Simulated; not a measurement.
# Sr4Pd4Al2, HSE06: a self-consistent calculation at fixed positions

Program: an electronic-structure code (development build), plane waves with its own PAW datasets. The cell is strained, with displaced atoms. It was generated, and needn't be a real material.

## Input

Lengths are in Å, energies in eV and positions fractional. Keys for the starting density, mixing and convergence are left out.

```yaml
crystal:
  lattice:
    - [-5.196503, -0.105415, 2.97222]
    - [5.224182, 0.101213, 3.019916]
    - [0.16842, 7.620398, 2.990652]
  atoms:
    - { symbol: Sr, position: [0.29297, 0.668818, 0.10201] }
    - { symbol: Sr, position: [0.709597, 0.398379, 0.932743] }
    - { symbol: Sr, position: [0.374381, 0.577406, 0.603622] }
    - { symbol: Sr, position: [0.110596, 0.96343, 0.403197] }
    - { symbol: Pd, position: [0.757475, 0.056098, 0.249817] }
    - { symbol: Pd, position: [0.364956, 0.977217, 0.777593] }
    - { symbol: Pd, position: [0.810088, 0.974241, 0.741983] }
    - { symbol: Pd, position: [0.680205, 0.549817, 0.248458] }
    - { symbol: Al, position: [0.010013, 0.994722, 0.009605] }
    - { symbol: Al, position: [0.719305, 0.230949, 0.519935] }
kpoints:
  mp_grid: { grid: [2, 2, 2], shift: [0, 0, 0] }
magnetization:
  spin_polarized: false
scf:
  occupations: { method: fermi_dirac }
hamiltonian:
  pseudopotentials: { kind: paw }
  xc: hse06
basis:
  ecutwfc: 420
```

## Result

The hybrid ran on the mesh above. Its free energy and density were then corrected to a 4×4×3 mesh, by adding the change that a PBE run showed between the two meshes.

- Free energy: -43170.0553 eV per cell, -4317.0055 eV per atom (its zero depends on the PAW datasets)
- Valence electrons: 118
- k-points at the start of the run: 8
- Spin: not polarised

Electrons near each atom are the smooth valence density's integral over a sphere (radii in Å: Sr 1.40, Pd 1.40, Al 1.40). The spheres may overlap, only waves up to 11 Å⁻¹ are summed, and the values aren't ionic charges.

| Atom | Electrons |
|---|---|
| Sr 1 | 8.12 |
| Sr 2 | 8.09 |
| Sr 3 | 8.06 |
| Sr 4 | 8.08 |
| Pd 5 | 17.40 |
| Pd 6 | 17.50 |
| Pd 7 | 17.41 |
| Pd 8 | 17.39 |
| Al 9 | 2.17 |
| Al 10 | 2.29 |

Long-wave Fourier components of the smooth valence density, as its integral over the cell times exp(-iG·r), in electrons:

| h k l | d, Å | Re | Im |
|---|---|---|---|
| 0 0 1 | 7.618 | 3.11 | -1.45 |
| 1 -1 0 | 5.207 | 0.70 | 5.97 |
| 0 1 1 | 4.962 | -6.11 | 21.3 |
| 1 0 0 | 4.931 | -12.1 | 23.9 |
| 0 1 0 | 4.906 | 23.4 | 9.33 |
| 1 0 1 | 4.867 | 15.8 | -0.24 |
| 1 -1 -1 | 4.381 | -8.67 | 3.72 |
| 1 -1 1 | 4.221 | -11.4 | -13.4 |
| 0 0 2 | 3.809 | -42.6 | 1.11 |
| 0 1 2 | 3.672 | -19.7 | 8.48 |
| 1 0 -1 | 3.663 | -21.3 | 6.94 |
| 0 1 -1 | 3.605 | -3.55 | -20.9 |
| 1 0 2 | 3.586 | 3.70 | -22.9 |
| 1 -1 -2 | 3.135 | -21.2 | -7.34 |

This state isn't known to be the ground state.
